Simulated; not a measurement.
# O2Pa2Br6, r2SCAN: a self-consistent calculation at fixed positions

Program: an electronic-structure code (development build), plane waves with its own PAW datasets. The cell is disordered. It was generated, and needn't be a real material.

## Input

Lengths are in Å, energies in eV and positions fractional. Keys for the starting density, mixing and convergence are left out.

```yaml
crystal:
  lattice:
    - [5.952594, 0.124288, -1.982326]
    - [0.509607, 7.451217, 1.927985]
    - [-0.108209, -0.432142, 7.166366]
  atoms:
    - { symbol: O, position: [0.068077, 0.624173, 0.336299] }
    - { symbol: O, position: [0.88685, 0.525644, 0.548032] }
    - { symbol: Pa, position: [0.727102, 0.333211, 0.173543] }
    - { symbol: Pa, position: [0.37365, 0.798721, 0.088895] }
    - { symbol: Br, position: [0.392442, 0.402037, 0.609956] }
    - { symbol: Br, position: [0.292203, 0.128301, 0.351034] }
    - { symbol: Br, position: [0.696244, 0.683479, 0.74926] }
    - { symbol: Br, position: [0.817606, 0.993098, 0.943834] }
    - { symbol: Br, position: [0.13331, 0.405348, 0.92306] }
    - { symbol: Br, position: [0.067158, 0.128713, 0.664708] }
kpoints:
  mp_grid: { grid: [3, 3, 3], shift: [0.0, 0.0, 0.5] }
magnetization:
  spin_polarized: false
scf:
  occupations: { method: fermi_dirac, width: 0.0354 }
  lower_state_search: "off"
hamiltonian:
  pseudopotentials: { kind: paw }
  xc: r2scan
basis:
  ecutwfc: 500
```

## Result

- Free energy: -45200.2234 eV per cell, -4520.0223 eV per atom (its zero depends on the PAW datasets)
- Energy extrapolated to zero smearing: -45200.1747 eV per cell
- Valence electrons: 80
- k-points at the start of the run: 14
- Spin: not polarised

Electrons near each atom are the smooth valence density's integral over a sphere (radii in Å: O 0.95, Pa 1.40, Br 1.40). The spheres may overlap, only waves up to 11 Å⁻¹ are summed, and the values aren't ionic charges.

| Atom | Electrons |
|---|---|
| O 1 | 5.26 |
| O 2 | 5.23 |
| Pa 3 | 9.35 |
| Pa 4 | 9.40 |
| Br 5 | 5.91 |
| Br 6 | 6.00 |
| Br 7 | 5.91 |
| Br 8 | 5.99 |
| Br 9 | 5.96 |
| Br 10 | 6.01 |

Long-wave Fourier components of the smooth valence density, as its integral over the cell times exp(-iG·r), in electrons:

| h k l | d, Å | Re | Im |
|---|---|---|---|
| 0 1 0 | 7.553 | -10.0 | -4.00 |
| 0 0 1 | 6.635 | 4.09 | -2.50 |
| 1 0 0 | 5.907 | 5.11 | -1.13 |
| 0 1 1 | 5.577 | 7.21 | 4.30 |
| 1 0 -1 | 5.411 | -1.90 | -0.20 |
| 1 1 0 | 4.822 | -3.14 | -7.61 |
| 1 -1 -1 | 4.624 | 2.63 | -7.04 |
| 0 1 -1 | 4.549 | 7.56 | 4.50 |
| 1 -1 0 | 4.501 | -3.27 | -0.82 |
| 1 1 -1 | 4.204 | 9.80 | 5.21 |
| 1 0 1 | 3.818 | -8.64 | 5.76 |
| 0 2 0 | 3.777 | 0.27 | -0.60 |
| 1 1 1 | 3.655 | 8.47 | -7.18 |
| 0 2 1 | 3.612 | -4.25 | 20.8 |

This state isn't known to be the ground state.
